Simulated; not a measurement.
# Gd2O4Rb2, a composed functional: a self-consistent calculation at fixed positions

Program: an electronic-structure code (development build), plane waves with its own PAW datasets. The cell is disordered. It was generated, and needn't be a real material.

## Input

Lengths are in Å, energies in eV and positions fractional. Keys for the starting density, mixing and convergence are left out.

```yaml
crystal:
  lattice:
    - [5.315445, 0.614897, -0.539717]
    - [0.240376, 5.539584, -0.69765]
    - [-0.201855, 0.166191, 4.863109]
  atoms:
    - { symbol: Gd, position: [0.659643, 0.195621, 0.257656] }
    - { symbol: Gd, position: [0.401854, 0.720367, 0.16106] }
    - { symbol: O, position: [0.928444, 0.278556, 0.960238] }
    - { symbol: O, position: [0.094345, 0.490178, 0.948316] }
    - { symbol: O, position: [0.21993, 0.264005, 0.128394] }
    - { symbol: O, position: [0.886849, 0.569939, 0.18691] }
    - { symbol: Rb, position: [0.213395, 0.148878, 0.605215] }
    - { symbol: Rb, position: [0.786239, 0.817163, 0.731612] }
kpoints:
  mp_grid: { grid: [4, 4, 4], shift: [0.5, 0.5, 0.0] }
magnetization:
  spin_polarized: false
scf:
  occupations: { method: fermi_dirac }
  lower_state_search: "off"
hamiltonian:
  pseudopotentials: { kind: paw }
  xc: { exchange: slater, correlation: vwn5 }
basis:
  ecutwfc: 420
```

## Result

- Free energy: -26793.2425 eV per cell, -3349.1553 eV per atom (its zero depends on the PAW datasets)
- Energy extrapolated to zero smearing: -26792.4448 eV per cell
- Valence electrons: 78
- k-points at the start of the run: 32
- Spin: not polarised

Electrons near each atom are the smooth valence density's integral over a sphere (radii in Å: Gd 1.40, O 0.95, Rb 1.40). The spheres may overlap, only waves up to 11 Å⁻¹ are summed, and the values aren't ionic charges.

| Atom | Electrons |
|---|---|
| Gd 1 | 16.09 |
| Gd 2 | 16.00 |
| O 3 | 5.62 |
| O 4 | 5.65 |
| O 5 | 5.63 |
| O 6 | 5.49 |
| Rb 7 | 7.67 |
| Rb 8 | 7.61 |

Long-wave Fourier components of the smooth valence density, as its integral over the cell times exp(-iG·r), in electrons:

| h k l | d, Å | Re | Im |
|---|---|---|---|
| 0 1 0 | 5.495 | -2.88 | -7.54 |
| 1 0 0 | 5.260 | -2.29 | 1.52 |
| 0 0 1 | 4.812 | 17.0 | -21.8 |
| 1 1 0 | 4.140 | -3.81 | -3.84 |
| 1 0 -1 | 3.792 | 1.66 | -19.1 |
| 0 1 -1 | 3.755 | -7.73 | -2.17 |
| 1 -1 0 | 3.532 | -11.0 | 10.7 |
| 0 1 1 | 3.499 | -14.5 | 6.26 |
| 1 1 -1 | 3.403 | -0.91 | 8.06 |
| 1 0 1 | 3.350 | 6.15 | 11.1 |
| 1 1 1 | 2.927 | -0.11 | -15.9 |
| 1 -1 -1 | 2.899 | -9.71 | -5.37 |
| 1 -1 1 | 2.797 | -7.04 | 26.8 |
| 0 2 0 | 2.747 | -21.4 | -11.3 |

This state isn't known to be the ground state.
